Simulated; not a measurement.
# BaZrO3, PBE0: a self-consistent calculation at fixed positions

Program: an electronic-structure code (development build), plane waves with its own PAW datasets. The cell is a known structure type with other elements put in, then strained and with its atoms displaced. It was generated, and needn't be a real material.

## Input

Lengths are in Å, energies in eV and positions fractional. Keys for the starting density, mixing and convergence are left out.

```yaml
crystal:
  lattice:
    - [-4.049765, -0.064337, -0.069585]
    - [0.003889, -2.773464, 2.840108]
    - [0.095518, 2.94611, 3.012223]
  atoms:
    - { symbol: Ba, position: [0.98206, 0.979605, 0.992374] }
    - { symbol: Zr, position: [0.526861, 0.501188, 0.519641] }
    - { symbol: O, position: [0.014563, 0.520793, 0.498167] }
    - { symbol: O, position: [0.481321, 0.994077, 0.506911] }
    - { symbol: O, position: [0.481368, 0.514381, 0.989559] }
kpoints:
  mp_grid: { grid: [3, 3, 3], shift: [0, 0, 0] }
magnetization:
  spin_polarized: false
scf:
  occupations: { method: fermi_dirac, width: 0.0324 }
hamiltonian:
  pseudopotentials: { kind: paw }
  xc: pbe0
basis:
  ecutwfc: 420
```

## Result

The hybrid ran on the mesh above. Its free energy and density were then corrected to a 5×5×4 mesh, by adding the change that a PBE run showed between the two meshes.

- Free energy: -11849.6925 eV per cell, -2369.9385 eV per atom (its zero depends on the PAW datasets)
- Valence electrons: 40
- k-points at the start of the run: 14
- Spin: not polarised

Electrons near each atom are the smooth valence density's integral over a sphere (radii in Å: Ba 1.40, Zr 1.40, O 0.95). The spheres may overlap, only waves up to 11 Å⁻¹ are summed, and the values aren't ionic charges.

| Atom | Electrons |
|---|---|
| Ba 1 | 7.42 |
| Zr 2 | 10.81 |
| O 3 | 5.84 |
| O 4 | 5.86 |
| O 5 | 5.80 |

Long-wave Fourier components of the smooth valence density, as its integral over the cell times exp(-iG·r), in electrons:

| h k l | d, Å | Re | Im |
|---|---|---|---|
| 0 0 1 | 4.209 | -7.68 | 1.77 |
| 1 0 0 | 4.047 | -7.54 | 0.17 |
| 0 1 0 | 3.969 | -7.61 | 2.08 |
| 1 0 -1 | 2.986 | 4.60 | 0.93 |
| 0 1 1 | 2.921 | 4.30 | -0.58 |
| 0 1 -1 | 2.855 | 4.20 | 0.60 |
| 1 0 1 | 2.852 | 4.01 | -1.25 |
| 1 -1 0 | 2.835 | 3.99 | -0.55 |
| 1 1 0 | 2.832 | 4.10 | 0.17 |
| 1 -1 -1 | 2.406 | 9.12 | 1.16 |
| 1 1 -1 | 2.367 | 8.78 | 0.32 |
| 1 1 1 | 2.333 | 8.79 | 1.76 |
| 1 -1 1 | 2.300 | 8.64 | 2.55 |
| 0 0 2 | 2.104 | 14.5 | -0.51 |

This state isn't known to be the ground state.
